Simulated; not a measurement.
# O6B2Sc2, a composed functional: a self-consistent calculation at fixed positions

Program: an electronic-structure code (development build), plane waves with its own PAW datasets. The cell is strained, with displaced atoms. It was generated, and needn't be a real material. It carries a charge of +2 e.

## Input

Lengths are in Å, energies in eV and positions fractional. Keys for the starting density, mixing and convergence are left out.

```yaml
crystal:
  lattice:
    - [4.841485, 0.111943, 0.06014]
    - [-2.323797, 4.097676, 0.007213]
    - [-2.32399, 1.374705, 5.368685]
  atoms:
    - { symbol: O, position: [0.909254, 0.707403, 0.735285] }
    - { symbol: O, position: [0.240027, 0.440577, 0.759608] }
    - { symbol: O, position: [0.537573, 0.028097, 0.733722] }
    - { symbol: O, position: [0.031436, 0.266354, 0.24338] }
    - { symbol: O, position: [0.719691, 0.549877, 0.246288] }
    - { symbol: O, position: [0.472217, 0.975202, 0.255185] }
    - { symbol: B, position: [0.248924, 0.752938, 0.752249] }
    - { symbol: B, position: [0.776143, 0.245846, 0.252666] }
    - { symbol: Sc, position: [0.999998, 0.009407, 0.970115] }
    - { symbol: Sc, position: [0.494558, 0.465064, 0.5084] }
kpoints:
  mp_grid: { grid: [4, 5, 4], shift: [0.0, 0.5, 0.0] }
magnetization:
  spin_polarized: false
scf:
  occupations: { method: methfessel_paxton, width: 0.0117 }
  lower_state_search: "off"
hamiltonian:
  pseudopotentials: { kind: paw }
  xc: { exchange: { b88: 0.2, rpw86: 0.8 }, correlation: pbesol }
total_charge: 2
basis:
  ecutwfc: 420
```

## Result

- Free energy: -8096.7849 eV per cell, -809.6785 eV per atom (its zero depends on the PAW datasets)
- Energy extrapolated to zero smearing: -8096.7850 eV per cell
- Valence electrons: 62
- k-points at the start of the run: 42
- Spin: not polarised

Electrons near each atom are the smooth valence density's integral over a sphere (radii in Å: O 0.95, B 1.15, Sc 1.40). The spheres may overlap, only waves up to 11 Å⁻¹ are summed, and the values aren't ionic charges.

| Atom | Electrons |
|---|---|
| O 1 | 5.67 |
| O 2 | 5.76 |
| O 3 | 5.79 |
| O 4 | 5.91 |
| O 5 | 5.58 |
| O 6 | 5.62 |
| B 7 | 4.38 |
| B 8 | 5.23 |
| Sc 9 | 9.46 |
| Sc 10 | 9.68 |

Long-wave Fourier components of the smooth valence density, as the integral over the cell of the density times exp(-iG·r), in electrons:

| h k l | d, Å | Re | Im |
|---|---|---|---|
| 0 0 1 | 5.385 | -0.74 | 2.07 |
| 1 0 0 | 4.154 | -1.06 | 1.77 |
| 0 1 0 | 4.003 | -1.24 | -2.71 |
| 1 -1 -1 | 3.960 | 0.11 | 0.72 |
| 1 0 -1 | 3.727 | 7.62 | -1.65 |
| 0 1 1 | 3.716 | 5.54 | 0.73 |
| 1 -1 0 | 3.672 | 7.27 | 0.21 |
| 1 0 1 | 2.977 | 18.5 | 0.76 |
| 0 1 -1 | 2.870 | 17.0 | 0.21 |
| 1 -1 -2 | 2.859 | 18.2 | -3.71 |
| 0 0 2 | 2.692 | -15.6 | 0.17 |
| 0 1 2 | 2.570 | 1.25 | 1.04 |
| 1 -1 1 | 2.552 | 1.01 | 3.35 |
| 1 0 -2 | 2.539 | -0.76 | -3.85 |

This state isn't known to be the ground state.
